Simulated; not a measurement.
# Sr2MoFeO6, PBE with spin-orbit coupling: a self-consistent calculation at fixed positions

Program: an electronic-structure code (development build), plane waves with its own PAW datasets. The cell is strained, with displaced atoms. It was generated, and needn't be a real material.

## Input

Lengths are in Å, energies in eV and positions fractional. Keys for the starting density, mixing and convergence are left out.

```yaml
crystal:
  lattice:
    - [0.187333, 5.681178, -0.192298]
    - [5.66197, 0.187333, -0.000964]
    - [2.925335, 3.070687, -3.994972]
  atoms:
    - { symbol: Sr, position: [0.695889, 0.202196, 0.551903] }
    - { symbol: Sr, position: [0.248492, 0.796864, 0.478086] }
    - { symbol: Mo, position: [0.472437, 0.502738, 0.012398] }
    - { symbol: Fe, position: [0.969641, 0.012192, 0.982436] }
    - { symbol: O, position: [0.245709, 0.227833, 0.512402] }
    - { symbol: O, position: [0.79065, 0.823161, 0.426091] }
    - { symbol: O, position: [0.230211, 0.19387, 0.041078] }
    - { symbol: O, position: [0.252532, 0.729346, 0.991793] }
    - { symbol: O, position: [0.753602, 0.751506, 0.990993] }
    - { symbol: O, position: [0.782458, 0.22963, 0.992566] }
kpoints:
  mp_grid: { grid: [4, 4, 5], shift: [0.0, 0.5, 0.5] }
magnetization:
  noncollinear: true
  spin_orbit: true
scf:
  occupations: { method: fermi_dirac }
hamiltonian:
  pseudopotentials: { kind: paw_fr }
  xc: pbe
basis:
  ecutwfc: 420
```

## Result

- Free energy: -19936.3892 eV per cell, -1993.6389 eV per atom (its zero depends on the PAW datasets)
- Energy extrapolated to zero smearing: -19936.3124 eV per cell
- Valence electrons: 86
- k-points at the start of the run: 40
- Spin: spinor wavefunctions, with every site's spin moment under 0.01 μB

Electrons near each atom are the smooth valence density's integral over a sphere (radii in Å: Sr 1.40, Mo 1.40, Fe 1.40, O 0.95). The spheres may overlap, only waves up to 11 Å⁻¹ are summed, and the values aren't ionic charges.

| Atom | Electrons |
|---|---|
| Sr 1 | 8.08 |
| Sr 2 | 8.11 |
| Mo 3 | 13.24 |
| Fe 4 | 17.87 |
| O 5 | 5.75 |
| O 6 | 5.69 |
| O 7 | 5.63 |
| O 8 | 5.80 |
| O 9 | 5.67 |
| O 10 | 5.84 |

Long-wave Fourier components of the smooth valence density, as the integral over the cell of the density times exp(-iG·r), in electrons:

| h k l | d, Å | Re | Im |
|---|---|---|---|
| 1 0 1 | 4.736 | 3.08 | 3.03 |
| 0 1 0 | 4.580 | 12.1 | -1.04 |
| 0 1 1 | 4.567 | 2.18 | 1.39 |
| 1 0 0 | 4.436 | 4.16 | 0.22 |
| 1 1 1 | 4.139 | 20.4 | 1.25 |
| 0 0 1 | 3.892 | 20.9 | -0.63 |
| 1 -1 0 | 3.874 | 20.1 | 4.72 |
| 1 1 2 | 2.906 | 17.8 | 3.42 |
| 2 0 1 | 2.831 | 16.4 | 10.5 |
| 0 2 1 | 2.826 | 17.7 | -7.69 |
| 1 -1 1 | 2.816 | 17.3 | 3.39 |
| 1 1 0 | 2.770 | 17.9 | 4.10 |
| 1 -1 -1 | 2.680 | 16.8 | 8.97 |
| 2 1 2 | 2.514 | 2.57 | 3.85 |

This state isn't known to be the ground state.
